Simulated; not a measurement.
# BaF5Cr, r2SCAN +U: a self-consistent calculation at fixed positions

Program: an electronic-structure code (development build), plane waves with its own PAW datasets. The cell is a crystal's, with a point defect. It was generated, and needn't be a real material.

## Input

Lengths are in Å, energies in eV and positions fractional. Keys for the starting density, mixing and convergence are left out.

```yaml
crystal:
  lattice:
    - [3.688833, 2.166124, 2.36714]
    - [-3.675496, 2.099135, 2.406166]
    - [-0.051346, -4.214603, 2.341609]
  atoms:
    - { symbol: Ba, position: [0.503949, 0.517443, 0.497311] }
    - { symbol: F, position: [0.262779, 0.27698, 0.884849] }
    - { symbol: F, position: [0.89982, 0.245286, 0.251183] }
    - { symbol: F, position: [0.763752, 0.099548, 0.733986] }
    - { symbol: F, position: [0.087874, 0.72399, 0.764781] }
    - { symbol: F, position: [0.736101, 0.74612, 0.088881] }
    - { symbol: Cr, position: [0.025394, 0.00529, 0.026643], spin: -2.06 }
kpoints:
  mp_grid: { grid: [4, 4, 4], shift: [0.0, 0.5, 0.0] }
magnetization:
  spin_polarized: true
scf:
  occupations: { method: fermi_dirac }
  lower_state_search: "off"
hamiltonian:
  pseudopotentials: { kind: paw }
  xc: r2scan
  hubbard:
    projectors: atomic
    sites: [{ species: Cr, l: d, u_eff: 3.92 }]
    double_counting: amf
basis:
  ecutwfc: 500
```

## Result

- Free energy: -13405.2131 eV per cell, -1915.0304 eV per atom (its zero depends on the PAW datasets)
- Valence electrons: 59
- Spin: collinear
- Total spin moment of the cell: about -3.0 μB

Electrons near each atom are the smooth valence density's integral over a sphere (radii in Å: Ba 1.40, F 0.96, Cr 1.40). The spheres may overlap, only waves up to 11 Å⁻¹ are summed, and the values aren't ionic charges. The spin moments are the program's own, from other spheres that don't overlap.

| Atom | Electrons | Spin moment, μB |
|---|---|---|
| Ba 1 | 7.27 | 0.00 |
| F 2 | 6.75 | -0.05 |
| F 3 | 6.81 | -0.08 |
| F 4 | 6.74 | -0.04 |
| F 5 | 6.78 | -0.06 |
| F 6 | 6.77 | -0.04 |
| Cr 7 | 14.74 | -2.07 |

Eigenvalues of the Hubbard occupation matrices (spin up; spin down):

- Cr 7 3d: 0.17 0.20 0.23 0.31 0.43; 0.26 0.40 0.97 0.97 0.98

Long-wave Fourier components of the smooth valence density, as its integral over the cell times exp(-iG·r), in electrons:

| h k l | d, Å | Re | Im |
|---|---|---|---|
| 0 1 0 | 4.763 | 8.32 | -3.58 |
| 1 0 0 | 4.761 | 15.4 | 5.36 |
| 0 0 1 | 4.702 | 15.4 | 5.47 |
| 1 0 -1 | 3.698 | 6.40 | -1.20 |
| 1 -1 0 | 3.682 | 16.5 | 5.78 |
| 0 1 -1 | 3.639 | 14.5 | -0.88 |
| 1 1 0 | 3.122 | 11.0 | 3.61 |
| 0 1 1 | 3.114 | 10.2 | 2.32 |
| 1 0 1 | 3.078 | 19.5 | -2.70 |
| 1 -1 -1 | 2.928 | 10.5 | 2.51 |
| 1 1 -1 | 2.913 | 11.6 | -0.84 |
| 1 -1 1 | 2.870 | 17.9 | -5.87 |
| 0 2 0 | 2.382 | -7.23 | -5.92 |
| 2 0 0 | 2.381 | -0.89 | -1.51 |

This state isn't known to be the ground state.
